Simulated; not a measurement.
# O6Cr2, r2SCAN with spin-orbit coupling: a self-consistent calculation at fixed positions

Program: an electronic-structure code (development build), plane waves with its own PAW datasets. The cell is strained, with displaced atoms. It was generated, and needn't be a real material.

## Input

Lengths are in Å, energies in eV and positions fractional. Keys for the starting density, mixing and convergence are left out.

```yaml
crystal:
  lattice:
    - [2.37105193, 4.25561915, 0.00467472]
    - [2.38188127, -4.26167989, 0.01008852]
    - [-0.01770418, 0.00363345, -5.72647734]
  atoms:
    - { symbol: O, position: [0.14410773, 0.46438443, 0.75160351] }
    - { symbol: O, position: [0.45107218, 0.14282175, 0.25736695] }
    - { symbol: Cr, position: [0.90167842, 0.10224773, 0.75080337], spin: 3, spin_axis: [-0.00309, 0.00063, -1.0] }
    - { symbol: Cr, position: [0.09306337, 0.90419758, 0.2624388], spin: 3, spin_axis: [-0.00309, 0.00063, -1.0] }
    - { symbol: O, position: [0.89691057, 0.88097226, 0.99306617] }
    - { symbol: O, position: [0.87364639, 0.88075217, 0.49702824] }
    - { symbol: O, position: [0.6686175, 0.22983669, 0.75415957] }
    - { symbol: O, position: [0.21452903, 0.66043023, 0.25588614] }
kpoints:
  mp_grid: { grid: [4, 4, 3], shift: [0.5, 0.0, 0.0] }
magnetization:
  noncollinear: true
  spin_orbit: true
scf:
  occupations: { method: fermi_dirac }
hamiltonian:
  pseudopotentials: { kind: paw_fr }
  xc: r2scan
basis:
  ecutwfc: 500
```

## Result

- Free energy: -10168.4947 eV per cell, -1271.0618 eV per atom (its zero depends on the PAW datasets)
- Energy extrapolated to zero smearing: -10168.4942 eV per cell
- Valence electrons: 64
- k-points at the start of the run: 48
- Spin: spinor wavefunctions, with every site's spin moment under 0.01 μB

Electrons near each atom are the smooth valence density's integral over a sphere (radii in Å: O 0.95, Cr 1.40). The spheres may overlap, only waves up to 11 Å⁻¹ are summed, and the values aren't ionic charges.

| Atom | Electrons |
|---|---|
| O 1 | 5.77 |
| O 2 | 5.81 |
| Cr 3 | 16.86 |
| Cr 4 | 17.04 |
| O 5 | 5.75 |
| O 6 | 5.81 |
| O 7 | 5.72 |
| O 8 | 5.68 |

Long-wave Fourier components of the smooth valence density, as the integral over the cell of the density times exp(-iG·r), in electrons:

| h k l | d, Å | Re | Im |
|---|---|---|---|
| 0 0 1 | 5.726 | -1.12 | 0.17 |
| 1 -1 0 | 4.259 | 4.00 | -0.40 |
| 0 1 0 | 4.155 | 21.1 | 0.80 |
| 1 0 0 | 4.146 | 22.3 | 0.95 |
| 1 -1 1 | 3.419 | -23.9 | -0.58 |
| 1 -1 -1 | 3.415 | 23.6 | 1.00 |
| 0 1 -1 | 3.373 | -18.0 | 3.97 |
| 1 0 -1 | 3.366 | 17.5 | -3.76 |
| 0 1 1 | 3.353 | 16.7 | -5.09 |
| 1 0 1 | 3.350 | -17.5 | 4.20 |
| 0 0 2 | 2.863 | -26.0 | 3.06 |
| 1 -2 0 | 2.440 | 7.53 | -13.7 |
| 2 -1 0 | 2.435 | 6.86 | 12.9 |
| 1 -1 2 | 2.377 | 13.3 | 0.13 |

This state isn't known to be the ground state.
